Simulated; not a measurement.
# PtNi, PBE: a self-consistent calculation at fixed positions

Program: an electronic-structure code (development build), plane waves with its own PAW datasets. The cell is a known structure type with other elements put in, at an estimated volume. It was generated, and needn't be a real material.

## Input

Lengths are in Å, energies in eV and positions fractional. Keys for the starting density, mixing and convergence are left out.

```yaml
crystal:
  lattice:
    - [0.0, 2.380404, 2.380404]
    - [2.380404, 0.0, 2.380404]
    - [2.380404, 2.380404, 0.0]
  atoms:
    - { symbol: Pt, position: [0.0, 0.0, 0.0] }
    - { symbol: Ni, position: [0.5, 0.5, 0.5] }
kpoints:
  mp_grid: { grid: [7, 7, 7], shift: [0.0, 0.0, 0.0] }
magnetization:
  spin_polarized: false
scf:
  occupations: { method: fermi_dirac }
  lower_state_search: "off"
hamiltonian:
  pseudopotentials: { kind: paw }
  xc: pbe
basis:
  ecutwfc: 420
```

## Result

- Free energy: -18361.5506 eV per cell, -9180.7753 eV per atom (its zero depends on the PAW datasets)
- Energy extrapolated to zero smearing: -18361.4914 eV per cell
- Valence electrons: 36
- k-points at the start of the run: 20
- Spin: not polarised

Electrons near each atom are the smooth valence density's integral over a sphere (radii in Å: Pt 1.40, Ni 1.38). The spheres may overlap, only waves up to 11 Å⁻¹ are summed, and the values aren't ionic charges.

| Atom | Electrons |
|---|---|
| Pt 1 | 17.23 |
| Ni 2 | 18.30 |

Long-wave Fourier components of the smooth valence density, as its integral over the cell times exp(-iG·r), in electrons:

| h k l | d, Å | Re | Im |
|---|---|---|---|
| 0 0 1 | 2.749 | -3.06 | 0.00 |
| 0 1 0 | 2.749 | -3.06 | 0.00 |
| 1 0 0 | 2.749 | -3.06 | 0.00 |
| 1 1 1 | 2.749 | -3.06 | 0.00 |
| 0 1 1 | 2.380 | 20.2 | 0.00 |
| 1 0 1 | 2.380 | 20.2 | 0.00 |
| 1 1 0 | 2.380 | 20.2 | 0.00 |
| 0 1 -1 | 1.683 | 13.4 | 0.00 |
| 1 0 -1 | 1.683 | 13.4 | 0.00 |
| 1 1 2 | 1.683 | 13.4 | 0.00 |
| 1 -1 0 | 1.683 | 13.4 | 0.00 |
| 1 2 1 | 1.683 | 13.4 | 0.00 |
| 2 1 1 | 1.683 | 13.4 | 0.00 |
| 0 1 2 | 1.435 | -4.46 | 0.00 |

This state isn't known to be the ground state.
